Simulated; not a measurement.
# ErS2Tl, PBE: a self-consistent calculation at fixed positions

Program: an electronic-structure code (development build), plane waves with its own PAW datasets. The cell is strained, with displaced atoms. It was generated, and needn't be a real material.

## Input

Lengths are in Å, energies in eV and positions fractional. Keys for the starting density, mixing and convergence are left out.

```yaml
crystal:
  lattice:
    - [2.007657, 3.612206, -0.01739]
    - [-1.960802, 3.585154, 0.000917]
    - [-0.050189, -2.41708, 7.383691]
  atoms:
    - { symbol: Er, position: [0.962079, 0.009677, 0.032049] }
    - { symbol: S, position: [0.385463, 0.248263, 0.828449] }
    - { symbol: S, position: [0.736164, 0.752295, 0.190979] }
    - { symbol: Tl, position: [0.456725, 0.586523, 0.529297] }
kpoints:
  mp_grid: { grid: [5, 5, 3], shift: [0.5, 0.0, 0.0] }
magnetization:
  spin_polarized: false
scf:
  occupations: { method: fermi_dirac }
  lower_state_search: "off"
hamiltonian:
  pseudopotentials: { kind: paw }
  xc: pbe
basis:
  ecutwfc: 420
```

## Result

- Free energy: -25338.5687 eV per cell, -6334.6422 eV per atom (its zero depends on the PAW datasets)
- Energy extrapolated to zero smearing: -25338.2897 eV per cell
- Valence electrons: 47
- k-points at the start of the run: 38
- Spin: not polarised

Electrons near each atom are the smooth valence density's integral over a sphere (radii in Å: Er 1.40, S 1.32, Tl 1.40). The spheres may overlap, only waves up to 11 Å⁻¹ are summed, and the values aren't ionic charges.

| Atom | Electrons |
|---|---|
| Er 1 | 20.21 |
| S 2 | 5.40 |
| S 3 | 5.41 |
| Tl 4 | 11.14 |

Long-wave Fourier components of the smooth valence density, as its integral over the cell times exp(-iG·r), in electrons:

| h k l | d, Å | Re | Im |
|---|---|---|---|
| 0 0 1 | 7.378 | 12.9 | -2.21 |
| 0 0 2 | 3.689 | 18.1 | -8.80 |
| 1 1 -1 | 3.554 | 6.91 | 6.58 |
| 1 0 0 | 3.446 | 4.86 | 2.80 |
| 1 1 0 | 3.417 | 17.5 | 2.91 |
| 0 1 0 | 3.417 | 9.00 | 3.09 |
| 1 0 -1 | 3.342 | 14.9 | 12.0 |
| 0 1 -1 | 3.293 | 16.7 | -0.85 |
| 1 1 -2 | 3.023 | 24.0 | 7.35 |
| 1 0 1 | 2.941 | 23.9 | -0.21 |
| 0 1 1 | 2.939 | 23.6 | -8.49 |
| 1 1 1 | 2.786 | 4.84 | 4.08 |
| 1 0 -2 | 2.757 | 4.25 | 4.99 |
| 0 1 -2 | 2.716 | 3.30 | 5.21 |

This state isn't known to be the ground state.
